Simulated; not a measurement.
# In4Sr2Li4, r2SCAN: a self-consistent calculation at fixed positions

Program: an electronic-structure code (development build), plane waves with its own PAW datasets. The cell is a known structure type with other elements put in, at an estimated volume. It was generated, and needn't be a real material.

## Input

Lengths are in Å, energies in eV and positions fractional. Keys for the starting density, mixing and convergence are left out.

```yaml
crystal:
  lattice:
    - [2.030942, 3.517692, 0.0]
    - [-2.030942, 3.517692, 0.0]
    - [0.0, 0.0, 17.422367]
  atoms:
    - { symbol: In, position: [0.33333, 0.33334, 0.1736] }
    - { symbol: In, position: [0.66667, 0.66666, 0.6736] }
    - { symbol: In, position: [0.33333, 0.33334, 0.3264] }
    - { symbol: In, position: [0.66667, 0.66666, 0.8264] }
    - { symbol: Sr, position: [0.0, 0.0, 0.0] }
    - { symbol: Sr, position: [0.0, 0.0, 0.5] }
    - { symbol: Li, position: [0.33333, 0.33334, 0.60916] }
    - { symbol: Li, position: [0.66667, 0.66666, 0.10916] }
    - { symbol: Li, position: [0.33333, 0.33334, 0.89084] }
    - { symbol: Li, position: [0.66667, 0.66666, 0.39084] }
kpoints:
  mp_grid: { grid: [5, 5, 1], shift: [0.0, 0.0, 0.0] }
magnetization:
  spin_polarized: false
scf:
  occupations: { method: cold, width: 0.0507 }
  lower_state_search: "off"
hamiltonian:
  pseudopotentials: { kind: paw }
  xc: r2scan
basis:
  ecutwfc: 500
```

## Result

- Free energy: -30375.6562 eV per cell, -3037.5656 eV per atom (its zero depends on the PAW datasets)
- Energy extrapolated to zero smearing: -30375.6557 eV per cell
- Valence electrons: 84
- k-points at the start of the run: 5
- Spin: not polarised

Electrons near each atom are the smooth valence density's integral over a sphere (radii in Å: In 1.40, Sr 1.40, Li 1.40). The spheres may overlap, only waves up to 11 Å⁻¹ are summed, and the values aren't ionic charges.

| Atom | Electrons |
|---|---|
| In 1 | 11.50 |
| In 2 | 11.50 |
| In 3 | 11.50 |
| In 4 | 11.50 |
| Sr 5 | 8.07 |
| Sr 6 | 8.07 |
| Li 7 | 2.86 |
| Li 8 | 2.86 |
| Li 9 | 2.86 |
| Li 10 | 2.86 |

Long-wave Fourier components of the smooth valence density, as its integral over the cell times exp(-iG·r), in electrons:

| h k l | d, Å | Re | Im |
|---|---|---|---|
| 0 0 2 | 8.711 | -7.82 | 0.00 |
| 0 0 4 | 4.356 | -8.73 | 0.00 |
| 1 0 0 | 3.518 | -10.2 | 0.00 |
| 0 1 0 | 3.518 | -10.2 | 0.00 |
| 1 1 0 | 3.518 | -10.2 | 0.00 |
| 1 0 1 | 3.448 | -21.7 | 0.00 |
| 1 0 -1 | 3.448 | 21.7 | 0.00 |
| 0 1 1 | 3.448 | -21.7 | 0.00 |
| 0 1 -1 | 3.448 | 21.7 | 0.00 |
| 1 1 1 | 3.448 | 21.7 | 0.00 |
| 1 1 -1 | 3.448 | -21.7 | 0.00 |
| 1 0 2 | 3.262 | 18.5 | 0.00 |
| 1 0 -2 | 3.262 | 18.5 | 0.00 |
| 0 1 2 | 3.262 | 18.5 | 0.00 |

This state isn't known to be the ground state.
